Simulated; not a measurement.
# Be2K2F8Pb, RPBE: a self-consistent calculation at fixed positions

Program: an electronic-structure code (development build), plane waves with its own PAW datasets. The cell is disordered. It was generated, and needn't be a real material.

## Input

Lengths are in Å, energies in eV and positions fractional. Keys for the starting density, mixing and convergence are left out.

```yaml
crystal:
  lattice:
    - [4.898143, 0.141851, 0.839]
    - [0.064774, 5.807024, -0.283386]
    - [0.148705, 0.262734, 6.957097]
  atoms:
    - { symbol: Be, position: [0.929548, 0.727757, 0.735374] }
    - { symbol: Be, position: [0.390973, 0.932531, 0.427745] }
    - { symbol: K, position: [0.805909, 0.221724, 0.621798] }
    - { symbol: K, position: [0.993869, 0.015086, 0.09364] }
    - { symbol: F, position: [0.965002, 0.46711, 0.925846] }
    - { symbol: F, position: [0.895429, 0.783159, 0.447296] }
    - { symbol: Pb, position: [0.635461, 0.547457, 0.258798] }
    - { symbol: F, position: [0.266336, 0.308618, 0.812948] }
    - { symbol: F, position: [0.353621, 0.668408, 0.666651] }
    - { symbol: F, position: [0.552528, 0.59684, 0.846073] }
    - { symbol: F, position: [0.43331, 0.306614, 0.04975] }
    - { symbol: F, position: [0.152433, 0.575948, 0.48142] }
    - { symbol: F, position: [0.215943, 0.347191, 0.303371] }
kpoints:
  mp_grid: { grid: [4, 3, 3], shift: [0.0, 0.0, 0.0] }
magnetization:
  spin_polarized: false
scf:
  occupations: { method: gaussian, width: 0.0197 }
  lower_state_search: "off"
hamiltonian:
  pseudopotentials: { kind: paw }
  xc: rpbe
basis:
  ecutwfc: 420
```

## Result

- Free energy: -21662.2289 eV per cell, -1666.3253 eV per atom (its zero depends on the PAW datasets)
- Energy extrapolated to zero smearing: -21662.2289 eV per cell
- Valence electrons: 92
- k-points at the start of the run: 19
- Spin: not polarised

Electrons near each atom are the smooth valence density's integral over a sphere (radii in Å: Be 1.31, K 1.40, F 0.96, Pb 1.40). The spheres may overlap, only waves up to 11 Å⁻¹ are summed, and the values aren't ionic charges.

| Atom | Electrons |
|---|---|
| Be 1 | 1.33 |
| Be 2 | 1.18 |
| K 3 | 7.86 |
| K 4 | 7.84 |
| F 5 | 6.64 |
| F 6 | 6.71 |
| Pb 7 | 11.86 |
| F 8 | 6.61 |
| F 9 | 6.60 |
| F 10 | 6.59 |
| F 11 | 6.62 |
| F 12 | 6.71 |
| F 13 | 6.63 |

Long-wave Fourier components of the smooth valence density, as its integral over the cell times exp(-iG·r), in electrons:

| h k l | d, Å | Re | Im |
|---|---|---|---|
| 0 0 1 | 6.835 | -0.94 | -1.01 |
| 0 1 0 | 5.811 | -29.4 | -3.17 |
| 1 0 0 | 4.877 | 2.06 | -3.88 |
| 0 1 -1 | 4.465 | -0.59 | -11.9 |
| 0 1 1 | 4.390 | 0.41 | -14.6 |
| 1 0 1 | 4.386 | -1.02 | -2.63 |
| 1 1 0 | 3.800 | 3.93 | 4.39 |
| 1 -1 0 | 3.675 | 18.5 | 5.91 |
| 1 0 -1 | 3.654 | -10.2 | 1.84 |
| 1 1 1 | 3.534 | -0.77 | -4.27 |
| 1 -1 1 | 3.468 | 2.01 | -20.8 |
| 0 0 2 | 3.417 | -1.35 | 4.91 |
| 1 1 -1 | 3.142 | -4.25 | -11.7 |
| 1 0 2 | 3.090 | 18.4 | 2.67 |

This state isn't known to be the ground state.
